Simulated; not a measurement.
# SbCo2Li3O6, r2SCAN: a self-consistent calculation at fixed positions

Program: an electronic-structure code (development build), plane waves with its own PAW datasets. The cell is a known structure type with other elements put in, at an estimated volume. It was generated, and needn't be a real material.

## Input

Lengths are in Å, energies in eV and positions fractional. Keys for the starting density, mixing and convergence are left out.

```yaml
crystal:
  lattice:
    - [2.61659257, 4.52749045, 0.0]
    - [2.61659257, -4.52749045, 0.0]
    - [1.75514836, 0.0, -4.90327837]
  atoms:
    - { symbol: Sb, position: [0.0, 0.0, 0.0] }
    - { symbol: Co, position: [0.3337, 0.6663, 0.0] }
    - { symbol: Co, position: [0.6663, 0.3337, 0.0] }
    - { symbol: Li, position: [0.164, 0.836, 0.5] }
    - { symbol: Li, position: [0.836, 0.164, 0.5] }
    - { symbol: Li, position: [0.5, 0.5, 0.5] }
    - { symbol: O, position: [0.7632, 0.7632, 0.771] }
    - { symbol: O, position: [0.2368, 0.2368, 0.229] }
    - { symbol: O, position: [0.4083, 0.0873, 0.7717] }
    - { symbol: O, position: [0.9127, 0.5917, 0.2283] }
    - { symbol: O, position: [0.5917, 0.9127, 0.2283] }
    - { symbol: O, position: [0.0873, 0.4083, 0.7717] }
kpoints:
  mp_grid: { grid: [4, 4, 4], shift: [0.5, 0.5, 0.0] }
magnetization:
  spin_polarized: false
scf:
  occupations: { method: fermi_dirac }
  lower_state_search: "off"
hamiltonian:
  pseudopotentials: { kind: paw }
  xc: r2scan
basis:
  ecutwfc: 500
```

## Result

- Free energy: -20791.5232 eV per cell, -1732.6269 eV per atom (its zero depends on the PAW datasets)
- Energy extrapolated to zero smearing: -20791.3593 eV per cell
- Valence electrons: 94
- k-points at the start of the run: 22
- Spin: not polarised

Electrons near each atom are the smooth valence density's integral over a sphere (radii in Å: Sb 1.40, Co 1.39, Li 1.40, O 0.95). The spheres may overlap, only waves up to 11 Å⁻¹ are summed, and the values aren't ionic charges.

| Atom | Electrons |
|---|---|
| Sb 1 | 13.78 |
| Co 2 | 16.72 |
| Co 3 | 16.72 |
| Li 4 | 3.01 |
| Li 5 | 3.01 |
| Li 6 | 3.03 |
| O 7 | 5.74 |
| O 8 | 5.74 |
| O 9 | 5.72 |
| O 10 | 5.72 |
| O 11 | 5.72 |
| O 12 | 5.72 |

Long-wave Fourier components of the smooth valence density, as its integral over the cell times exp(-iG·r), in electrons:

| h k l | d, Å | Re | Im |
|---|---|---|---|
| 0 0 1 | 4.903 | 38.8 | 0.00 |
| 1 -1 0 | 4.527 | -1.63 | 0.00 |
| 0 1 0 | 4.328 | -2.38 | 0.00 |
| 1 0 0 | 4.328 | -2.38 | 0.00 |
| 0 1 1 | 3.861 | -2.87 | 0.00 |
| 1 0 1 | 3.861 | -2.87 | 0.00 |
| 1 -1 1 | 3.326 | -3.64 | 0.00 |
| 1 -1 -1 | 3.326 | -3.64 | 0.00 |
| 0 1 -1 | 2.853 | -4.45 | 0.00 |
| 1 0 -1 | 2.853 | -4.45 | 0.00 |
| 1 1 1 | 2.577 | 21.6 | 0.00 |
| 1 -2 0 | 2.574 | 26.1 | 0.00 |
| 2 -1 0 | 2.574 | 26.1 | 0.00 |
| 0 1 2 | 2.470 | -4.40 | 0.00 |

This state isn't known to be the ground state.
